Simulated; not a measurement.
# Li2Cu4O8, PBE +U: a self-consistent calculation at fixed positions

Program: an electronic-structure code (development build), plane waves with its own PAW datasets. The cell is a known structure type with other elements put in, at an estimated volume. It was generated, and needn't be a real material.

## Input

Lengths are in Å, energies in eV and positions fractional. Keys for the starting density, mixing and convergence are left out.

```yaml
crystal:
  lattice:
    - [0.0, 4.047243, 4.047243]
    - [4.047243, 0.0, 4.047243]
    - [4.047243, 4.047243, 0.0]
  atoms:
    - { symbol: Li, position: [0.125, 0.125, 0.125], spin: 0.0 }
    - { symbol: Li, position: [0.875, 0.875, 0.875], spin: 0.0 }
    - { symbol: Cu, position: [0.5, 0.5, 0.5], spin: 1.0 }
    - { symbol: Cu, position: [0.0, 0.5, 0.5], spin: 1.0 }
    - { symbol: Cu, position: [0.5, 0.5, 0.0], spin: -1.0 }
    - { symbol: Cu, position: [0.5, 0.0, 0.5], spin: -1.0 }
    - { symbol: O, position: [0.2632, 0.2632, 0.2632], spin: 0.0 }
    - { symbol: O, position: [0.2896, 0.7368, 0.7368], spin: 0.0 }
    - { symbol: O, position: [0.2632, 0.2632, 0.7104], spin: 0.0 }
    - { symbol: O, position: [0.7368, 0.2896, 0.7368], spin: 0.0 }
    - { symbol: O, position: [0.7104, 0.2632, 0.2632], spin: 0.0 }
    - { symbol: O, position: [0.7368, 0.7368, 0.7368], spin: 0.0 }
    - { symbol: O, position: [0.2632, 0.7104, 0.2632], spin: 0.0 }
    - { symbol: O, position: [0.7368, 0.7368, 0.2896], spin: 0.0 }
kpoints:
  mp_grid: { grid: [4, 4, 4], shift: [0.0, 0.0, 0.0] }
magnetization:
  spin_polarized: true
scf:
  occupations: { method: gaussian, width: 0.0828 }
hamiltonian:
  pseudopotentials: { kind: paw }
  xc: pbe
  hubbard:
    projectors: all-electron-ortho-atomic
    sites: [{ species: Cu, l: d, u_eff: 5.59 }]
basis:
  ecutwfc: 420
```

## Result

- Free energy: -31431.9734 eV per cell, -2245.1410 eV per atom (its zero depends on the PAW datasets)
- Energy extrapolated to zero smearing: -31431.9620 eV per cell
- Valence electrons: 130
- k-points at the start of the run: 18
- Spin: collinear
- Total spin moment of the cell: about -6.0 μB

Electrons near each atom are the smooth valence density's integral over a sphere (radii in Å: Li 1.40, Cu 1.40, O 0.95). The spheres may overlap, only waves up to 11 Å⁻¹ are summed, and the values aren't ionic charges. The spin moments are the program's own, from other spheres that don't overlap.

| Atom | Electrons | Spin moment, μB |
|---|---|---|
| Li 1 | 3.66 | -0.01 |
| Li 2 | 3.66 | -0.01 |
| Cu 3 | 19.76 | -0.72 |
| Cu 4 | 19.76 | -0.72 |
| Cu 5 | 19.76 | -0.72 |
| Cu 6 | 19.76 | -0.72 |
| O 7 | 5.62 | -0.34 |
| O 8 | 5.62 | -0.34 |
| O 9 | 5.62 | -0.34 |
| O 10 | 5.62 | -0.34 |
| O 11 | 5.62 | -0.34 |
| O 12 | 5.62 | -0.34 |
| O 13 | 5.62 | -0.34 |
| O 14 | 5.62 | -0.34 |

Long-wave Fourier components of the smooth valence density, as its integral over the cell times exp(-iG·r), in electrons:

| h k l | d, Å | Re | Im |
|---|---|---|---|
| 0 0 1 | 4.673 | -35.2 | 0.00 |
| 0 1 0 | 4.673 | -35.2 | 0.00 |
| 1 0 0 | 4.673 | -35.2 | 0.00 |
| 1 1 1 | 4.673 | 35.2 | 0.00 |
| 0 1 -1 | 2.862 | 4.65 | 0.00 |
| 1 0 -1 | 2.862 | 4.65 | 0.00 |
| 1 1 2 | 2.862 | -4.65 | 0.00 |
| 1 2 1 | 2.862 | -4.65 | 0.00 |
| 1 -1 0 | 2.862 | 4.65 | 0.00 |
| 2 1 1 | 2.862 | -4.65 | 0.00 |
| 0 1 2 | 2.441 | -27.0 | 0.00 |
| 0 2 1 | 2.441 | -27.0 | 0.00 |
| 1 0 2 | 2.441 | -27.0 | 0.00 |
| 1 1 -1 | 2.441 | 27.0 | 0.00 |

This state isn't known to be the ground state.
